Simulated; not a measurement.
# Ag5Cd10Au5, r2SCAN: a self-consistent calculation at fixed positions

Program: an electronic-structure code (development build), plane waves with its own PAW datasets. The cell is a slab in vacuum. It was generated, and needn't be a real material.

## Input

Lengths are in Å, energies in eV and positions fractional. Keys for the starting density, mixing and convergence are left out.

```yaml
crystal:
  lattice:
    - [4.76096, 0.0, 0.0]
    - [2.476507, 4.051982, 0.0]
    - [0.0, 0.0, 34.86539969]
  atoms:
    - { symbol: Ag, position: [0.228573, 0.364944, 0.32622563] }
    - { symbol: Ag, position: [0.685297, 0.60321, 0.43794178] }
    - { symbol: Ag, position: [0.89894, 0.990538, 0.54084193] }
    - { symbol: Ag, position: [0.157695, 0.403073, 0.65380853] }
    - { symbol: Ag, position: [0.577967, 0.757419, 0.75620529] }
    - { symbol: Cd, position: [0.25395, 0.287503, 0.24379471] }
    - { symbol: Cd, position: [0.721779, 0.578602, 0.35029988] }
    - { symbol: Cd, position: [0.929517, 0.928282, 0.47161277] }
    - { symbol: Cd, position: [0.210475, 0.427175, 0.56698494] }
    - { symbol: Cd, position: [0.562847, 0.672098, 0.68597086] }
    - { symbol: Cd, position: [0.922508, 0.001477, 0.30423241] }
    - { symbol: Cd, position: [0.344893, 0.324189, 0.41186313] }
    - { symbol: Cd, position: [0.541841, 0.701062, 0.51322934] }
    - { symbol: Cd, position: [0.891922, 0.108668, 0.62895045] }
    - { symbol: Cd, position: [0.215553, 0.408277, 0.74050646] }
    - { symbol: Au, position: [0.710914, 0.46644, 0.26964732] }
    - { symbol: Au, position: [0.822362, 0.048358, 0.38579675] }
    - { symbol: Au, position: [0.273897, 0.330608, 0.48666875] }
    - { symbol: Au, position: [0.597144, 0.753172, 0.60041535] }
    - { symbol: Au, position: [0.873951, 0.100233, 0.71057762] }
kpoints:
  mp_grid: { grid: [5, 5, 1], shift: [0.5, 0.5, 0.0] }
magnetization:
  spin_polarized: false
scf:
  occupations: { method: fermi_dirac }
  lower_state_search: "off"
hamiltonian:
  pseudopotentials: { kind: paw }
  xc: r2scan
efield:
  axis: 3
  dipole_correction: true
basis:
  ecutwfc: 500
```

## Result

- Free energy: -186511.3776 eV per cell, -9325.5689 eV per atom (its zero depends on the PAW datasets)
- Energy extrapolated to zero smearing: -186511.2858 eV per cell
- Valence electrons: 390
- k-points at the start of the run: 13
- Spin: not polarised

Electrons near each atom are the smooth valence density's integral over a sphere (radii in Å: Ag 1.40, Cd 1.40, Au 1.40). The spheres may overlap, only waves up to 11 Å⁻¹ are summed, and the values aren't ionic charges.

| Atom | Electrons |
|---|---|
| Ag 1 | 18.36 |
| Ag 2 | 18.18 |
| Ag 3 | 18.29 |
| Ag 4 | 18.15 |
| Ag 5 | 18.11 |
| Cd 6 | 18.77 |
| Cd 7 | 19.10 |
| Cd 8 | 19.10 |
| Cd 9 | 18.85 |
| Cd 10 | 18.98 |
| Cd 11 | 19.13 |
| Cd 12 | 19.34 |
| Cd 13 | 18.88 |
| Cd 14 | 18.84 |
| Cd 15 | 18.79 |
| Au 16 | 18.15 |
| Au 17 | 18.28 |
| Au 18 | 18.09 |
| Au 19 | 17.86 |
| Au 20 | 17.93 |

Long-wave Fourier components of the smooth valence density, as the integral over the cell of the density times exp(-iG·r), in electrons:

| h k l | d, Å | Re | Im |
|---|---|---|---|
| 0 0 1 | 34.865 | -225 | 5.66 |
| 0 0 2 | 17.433 | -29.7 | 2.71 |
| 0 0 3 | 11.622 | 60.1 | -10.4 |
| 0 0 4 | 8.716 | 43.1 | 2.80 |
| 0 0 5 | 6.973 | -45.4 | 5.15 |
| 0 0 6 | 5.811 | -18.9 | 3.10 |
| 0 0 7 | 4.981 | 9.55 | -13.0 |
| 0 0 8 | 4.358 | 28.7 | 4.31 |
| 1 1 0 | 4.147 | -23.1 | 7.09 |
| 1 1 1 | 4.118 | 19.6 | -17.8 |
| 1 1 -1 | 4.118 | -10.8 | -15.5 |
| 1 0 0 | 4.062 | 8.22 | 24.0 |
| 0 1 0 | 4.052 | -36.0 | -20.8 |
| 1 0 1 | 4.035 | -2.13 | -29.5 |

This state isn't known to be the ground state.
